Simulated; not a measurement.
# Ag4O4, LDA with spin-orbit coupling: a self-consistent calculation at fixed positions

Program: an electronic-structure code (development build), plane waves with its own PAW datasets. The cell matches entry 9008962 of the Crystallography Open Database, at 1.034 times its volume per atom.

## Input

Lengths are in Å, energies in eV and positions fractional. Keys for the starting density, mixing and convergence are left out.

```yaml
crystal:
  lattice:
    - [5.916654, 0.0, 0.0]
    - [0.0, 3.516426, 0.0]
    - [-1.670636, 0.0, 5.29857]
  atoms:
    - { symbol: Ag, position: [0.0, 0.0, 0.0] }
    - { symbol: Ag, position: [0.0, 0.5, 0.5] }
    - { symbol: Ag, position: [0.5, 0.0, 0.5] }
    - { symbol: Ag, position: [0.5, 0.5, 0.0] }
    - { symbol: O, position: [0.295, 0.35, 0.23] }
    - { symbol: O, position: [0.705, 0.85, 0.27] }
    - { symbol: O, position: [0.705, 0.65, 0.77] }
    - { symbol: O, position: [0.295, 0.15, 0.73] }
kpoints:
  mp_grid: { grid: [3, 5, 4], shift: [0.0, 0.0, 0.0] }
magnetization:
  noncollinear: true
  spin_orbit: true
scf:
  occupations: { method: cold, width: 0.1317 }
hamiltonian:
  pseudopotentials: { kind: paw_fr }
  xc: lda
basis:
  ecutwfc: 420
```

## Result

- Free energy: -32052.7833 eV per cell, -4006.5979 eV per atom (its zero depends on the PAW datasets)
- Energy extrapolated to zero smearing: -32052.7858 eV per cell
- Valence electrons: 100
- k-points at the start of the run: 21
- Spin: spinor wavefunctions, with every site's spin moment under 0.01 μB

Electrons near each atom are the smooth valence density's integral over a sphere (radii in Å: Ag 1.40, O 0.95). The spheres may overlap, only waves up to 11 Å⁻¹ are summed, and the values aren't ionic charges.

| Atom | Electrons |
|---|---|
| Ag 1 | 17.91 |
| Ag 2 | 17.91 |
| Ag 3 | 18.32 |
| Ag 4 | 18.32 |
| O 5 | 5.51 |
| O 6 | 5.51 |
| O 7 | 5.51 |
| O 8 | 5.51 |

Long-wave Fourier components of the smooth valence density, as its integral over the cell times exp(-iG·r), in electrons:

| h k l | d, Å | Re | Im |
|---|---|---|---|
| 1 0 0 | 5.643 | -6.01 | 0.00 |
| 1 1 0 | 2.984 | -13.4 | 0.00 |
| 1 -1 0 | 2.984 | 13.4 | 0.00 |
| 0 1 1 | 2.930 | -0.96 | 0.00 |
| 0 1 -1 | 2.930 | -0.96 | 0.00 |
| 2 0 0 | 2.821 | 33.7 | 0.00 |
| 1 1 -1 | 2.797 | 38.5 | 0.00 |
| 1 -1 -1 | 2.797 | 38.5 | 0.00 |
| 1 0 -2 | 2.735 | 8.41 | 0.00 |
| 0 0 2 | 2.649 | 30.0 | 0.00 |
| 1 1 1 | 2.440 | 50.8 | 0.00 |
| 1 -1 1 | 2.440 | 50.8 | 0.00 |
| 2 0 -2 | 2.308 | 49.6 | 0.00 |
| 2 1 -1 | 2.226 | 5.14 | 0.00 |

This state isn't known to be the ground state.
